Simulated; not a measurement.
# Ag4Al4S8, a composed functional: a self-consistent calculation at fixed positions

Program: an electronic-structure code (development build), plane waves with its own PAW datasets. The cell is a slab in vacuum. It was generated, and needn't be a real material.

## Input

Lengths are in Å, energies in eV and positions fractional. Keys for the starting density, mixing and convergence are left out.

```yaml
crystal:
  lattice:
    - [5.776879, 0.0, 0.0]
    - [2.758665, 5.872076, 0.0]
    - [0.0, 0.0, 26.21000059]
  atoms:
    - { symbol: Ag, position: [0.871151, 0.312105, 0.43944935] }
    - { symbol: Ag, position: [0.654586, 0.794462, 0.62760892] }
    - { symbol: Ag, position: [0.156239, 0.701803, 0.39387045] }
    - { symbol: Ag, position: [0.953213, 0.171973, 0.57938535] }
    - { symbol: Al, position: [0.461649, 0.081095, 0.34851799] }
    - { symbol: Al, position: [0.257915, 0.55367, 0.53417978] }
    - { symbol: Al, position: [0.55706, 0.941248, 0.48767215] }
    - { symbol: Al, position: [0.34436, 0.407821, 0.67569631] }
    - { symbol: S, position: [0.415977, 0.781113, 0.32430369] }
    - { symbol: S, position: [0.196612, 0.245176, 0.50901533] }
    - { symbol: S, position: [0.064323, 0.379737, 0.35892603] }
    - { symbol: S, position: [0.871563, 0.837227, 0.54638791] }
    - { symbol: S, position: [0.699744, 0.017156, 0.41611176] }
    - { symbol: S, position: [0.512652, 0.471199, 0.60284534] }
    - { symbol: S, position: [0.459808, 0.649175, 0.47372361] }
    - { symbol: S, position: [0.242529, 0.118839, 0.65819197] }
kpoints:
  mp_grid: { grid: [4, 3, 1], shift: [0.5, 0.5, 0.0] }
magnetization:
  spin_polarized: false
scf:
  occupations: { method: fermi_dirac, width: 0.0833 }
  lower_state_search: "off"
hamiltonian:
  pseudopotentials: { kind: paw }
  xc: { exchange: b88, correlation: lda }
efield:
  axis: 3
  dipole_correction: true
basis:
  ecutwfc: 420
```

## Result

- Free energy: -40247.5707 eV per cell, -2515.4732 eV per atom (its zero depends on the PAW datasets)
- Energy extrapolated to zero smearing: -40247.4583 eV per cell
- Valence electrons: 136
- k-points at the start of the run: 6
- Spin: not polarised

Electrons near each atom are the smooth valence density's integral over a sphere (radii in Å: Ag 1.40, Al 1.40, S 1.32). The spheres may overlap, only waves up to 11 Å⁻¹ are summed, and the values aren't ionic charges.

| Atom | Electrons |
|---|---|
| Ag 1 | 18.05 |
| Ag 2 | 17.96 |
| Ag 3 | 18.00 |
| Ag 4 | 18.08 |
| Al 5 | 2.35 |
| Al 6 | 2.56 |
| Al 7 | 2.60 |
| Al 8 | 2.02 |
| S 9 | 5.27 |
| S 10 | 5.58 |
| S 11 | 5.30 |
| S 12 | 5.57 |
| S 13 | 5.60 |
| S 14 | 5.53 |
| S 15 | 5.57 |
| S 16 | 5.34 |

Long-wave Fourier components of the smooth valence density, as its integral over the cell times exp(-iG·r), in electrons:

| h k l | d, Å | Re | Im |
|---|---|---|---|
| 0 0 1 | 26.210 | -108 | 1.23 |
| 0 0 2 | 13.105 | 43.3 | -1.10 |
| 0 0 3 | 8.737 | 16.4 | -1.46 |
| 0 0 4 | 6.553 | -43.2 | 6.20 |
| 0 1 0 | 5.872 | 2.03 | 1.21 |
| 0 1 1 | 5.730 | 3.59 | 13.7 |
| 0 1 -1 | 5.730 | -5.12 | -7.20 |
| 0 1 2 | 5.359 | -6.40 | -29.4 |
| 0 1 -2 | 5.359 | 2.68 | 3.48 |
| 0 0 5 | 5.242 | 38.9 | -10.7 |
| 1 0 0 | 5.229 | 17.5 | 7.19 |
| 1 1 0 | 5.138 | 6.26 | -20.4 |
| 1 0 1 | 5.128 | -31.5 | -17.3 |
| 1 0 -1 | 5.128 | -5.07 | -0.63 |

This state isn't known to be the ground state.
